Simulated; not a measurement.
# As8SSe11, PBE: a self-consistent calculation at fixed positions

Program: an electronic-structure code (development build), plane waves with its own PAW datasets. The cell is a crystal's, with a point defect. It was generated, and needn't be a real material.

## Input

Lengths are in Å, energies in eV and positions fractional. Keys for the starting density, mixing and convergence are left out.

```yaml
crystal:
  lattice:
    - [0.107978, 7.50958, 0.070622]
    - [6.773958, -1.780634, -0.080082]
    - [0.966092, 3.678735, -9.247909]
  atoms:
    - { symbol: As, position: [0.174149, 0.408072, 0.858825] }
    - { symbol: As, position: [0.679932, 0.411431, 0.849456] }
    - { symbol: As, position: [0.310331, 0.596049, 0.157555] }
    - { symbol: As, position: [0.82791, 0.589613, 0.139312] }
    - { symbol: As, position: [0.02527, 0.231593, 0.553212] }
    - { symbol: As, position: [0.526741, 0.243446, 0.54903] }
    - { symbol: As, position: [0.480021, 0.779992, 0.43842] }
    - { symbol: As, position: [0.956619, 0.757063, 0.449958] }
    - { symbol: S, position: [0.149195, 0.059794, 0.722118] }
    - { symbol: Se, position: [0.65608, 0.067675, 0.720112] }
    - { symbol: Se, position: [0.345567, 0.920608, 0.277143] }
    - { symbol: Se, position: [0.838827, 0.942107, 0.270895] }
    - { symbol: Se, position: [0.057854, 0.564873, 0.659613] }
    - { symbol: Se, position: [0.551353, 0.571103, 0.664873] }
    - { symbol: Se, position: [0.447605, 0.444578, 0.32148] }
    - { symbol: Se, position: [0.942727, 0.427401, 0.343447] }
    - { symbol: Se, position: [0.209986, 0.75582, 0.961199] }
    - { symbol: Se, position: [0.711964, 0.749901, 0.960415] }
    - { symbol: Se, position: [0.299566, 0.232988, 0.023821] }
    - { symbol: Se, position: [0.790388, 0.249479, 0.02928] }
kpoints:
  mp_grid: { grid: [3, 3, 2], shift: [0.5, 0.5, 0.0] }
magnetization:
  spin_polarized: false
scf:
  occupations: { method: fermi_dirac }
  lower_state_search: "off"
hamiltonian:
  pseudopotentials: { kind: paw }
  xc: pbe
total_charge: 1
basis:
  ecutwfc: 420
```

## Result

- Free energy: -99920.3868 eV per cell, -4996.0193 eV per atom (its zero depends on the PAW datasets)
- Energy extrapolated to zero smearing: -99920.2752 eV per cell
- Valence electrons: 301
- k-points at the start of the run: 10
- Spin: not polarised

Electrons near each atom are the smooth valence density's integral over a sphere (radii in Å: As 1.40, S 1.32, Se 1.40). The spheres may overlap, only waves up to 11 Å⁻¹ are summed, and the values aren't ionic charges.

| Atom | Electrons |
|---|---|
| As 1 | 13.75 |
| As 2 | 13.82 |
| As 3 | 13.80 |
| As 4 | 13.78 |
| As 5 | 13.71 |
| As 6 | 13.64 |
| As 7 | 13.78 |
| As 8 | 13.66 |
| S 9 | 5.02 |
| Se 10 | 14.81 |
| Se 11 | 14.90 |
| Se 12 | 14.82 |
| Se 13 | 14.89 |
| Se 14 | 14.90 |
| Se 15 | 14.93 |
| Se 16 | 14.91 |
| Se 17 | 14.83 |
| Se 18 | 14.84 |
| Se 19 | 14.81 |
| Se 20 | 14.87 |

Long-wave Fourier components of the smooth valence density, as its integral over the cell times exp(-iG·r), in electrons:

| h k l | d, Å | Re | Im |
|---|---|---|---|
| 0 0 1 | 9.273 | 0.87 | -8.82 |
| 1 0 1 | 6.809 | -7.17 | -6.08 |
| 1 0 0 | 6.761 | -5.19 | 10.2 |
| 0 1 0 | 6.760 | -47.0 | 5.27 |
| 0 1 1 | 5.765 | 18.0 | -9.22 |
| 1 -1 0 | 5.564 | -11.1 | 5.93 |
| 1 -1 1 | 5.313 | 0.75 | -9.74 |
| 0 1 -1 | 5.203 | -36.6 | 7.15 |
| 1 0 2 | 4.739 | 12.2 | -4.34 |
| 1 0 -1 | 4.691 | 8.50 | 0.19 |
| 0 0 2 | 4.637 | 6.38 | 5.80 |
| 1 1 1 | 4.407 | -7.08 | -3.96 |
| 1 -1 -1 | 4.367 | 3.04 | -0.13 |
| 1 1 0 | 4.256 | -1.98 | 6.32 |

This state isn't known to be the ground state.
